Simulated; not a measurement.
# Ca2C2O6, PBE: a self-consistent calculation at fixed positions

Program: an electronic-structure code (development build), plane waves with its own PAW datasets. The cell is a known structure type with other elements put in, then strained and with its atoms displaced. It was generated, and needn't be a real material.

## Input

Lengths are in Å, energies in eV and positions fractional. Keys for the starting density, mixing and convergence are left out.

```yaml
crystal:
  lattice:
    - [5.22737, -0.035587, -0.009217]
    - [-2.644504, 4.521829, 0.015274]
    - [0.010477, -2.989234, 5.610392]
  atoms:
    - { symbol: Ca, position: [0.0043, 0.009667, 0.000585] }
    - { symbol: Ca, position: [0.496444, 0.00293, 0.499992] }
    - { symbol: C, position: [0.250778, 0.501755, 0.742248] }
    - { symbol: C, position: [0.741919, 0.487772, 0.245786] }
    - { symbol: O, position: [0.501865, 0.493754, 0.748893] }
    - { symbol: O, position: [0.274947, 0.778782, 0.748768] }
    - { symbol: O, position: [0.986029, 0.236727, 0.751817] }
    - { symbol: O, position: [0.47594, 0.521206, 0.267486] }
    - { symbol: O, position: [0.749452, 0.235839, 0.24557] }
    - { symbol: O, position: [0.029465, 0.784164, 0.255279] }
kpoints:
  mp_grid: { grid: [4, 5, 3], shift: [0.0, 0.0, 0.0] }
magnetization:
  spin_polarized: false
scf:
  occupations: { method: fermi_dirac }
  lower_state_search: "off"
hamiltonian:
  pseudopotentials: { kind: paw }
  xc: pbe
basis:
  ecutwfc: 420
```

## Result

- Free energy: -7546.0361 eV per cell, -754.6036 eV per atom (its zero depends on the PAW datasets)
- Energy extrapolated to zero smearing: -7546.0361 eV per cell
- Valence electrons: 64
- k-points at the start of the run: 31
- Spin: not polarised

Electrons near each atom are the smooth valence density's integral over a sphere (radii in Å: Ca 1.40, C 1.06, O 0.95). The spheres may overlap, only waves up to 11 Å⁻¹ are summed, and the values aren't ionic charges.

| Atom | Electrons |
|---|---|
| Ca 1 | 8.45 |
| Ca 2 | 8.54 |
| C 3 | 5.08 |
| C 4 | 4.55 |
| O 5 | 5.88 |
| O 6 | 5.83 |
| O 7 | 5.80 |
| O 8 | 5.70 |
| O 9 | 5.85 |
| O 10 | 5.70 |

Long-wave Fourier components of the smooth valence density, as the integral over the cell of the density times exp(-iG·r), in electrons:

| h k l | d, Å | Re | Im |
|---|---|---|---|
| 0 0 1 | 5.617 | -0.76 | 0.05 |
| 1 -1 0 | 4.397 | -0.12 | 1.51 |
| 0 1 -1 | 4.346 | -0.10 | -0.51 |
| 1 0 0 | 4.342 | -1.04 | -1.58 |
| 1 -1 1 | 3.993 | -0.21 | 0.43 |
| 0 1 0 | 3.980 | 1.22 | -0.34 |
| 1 0 -1 | 3.967 | 1.09 | 1.18 |
| 1 -1 -1 | 3.099 | 22.1 | 0.33 |
| 1 0 1 | 3.073 | 23.0 | -0.27 |
| 0 1 -2 | 3.070 | 22.3 | 0.03 |
| 0 0 2 | 2.809 | -18.6 | 0.61 |
| 0 1 1 | 2.705 | 0.99 | -0.88 |
| 1 -1 2 | 2.701 | 0.20 | -0.15 |
| 1 0 -2 | 2.697 | 0.45 | 1.16 |

This state isn't known to be the ground state.
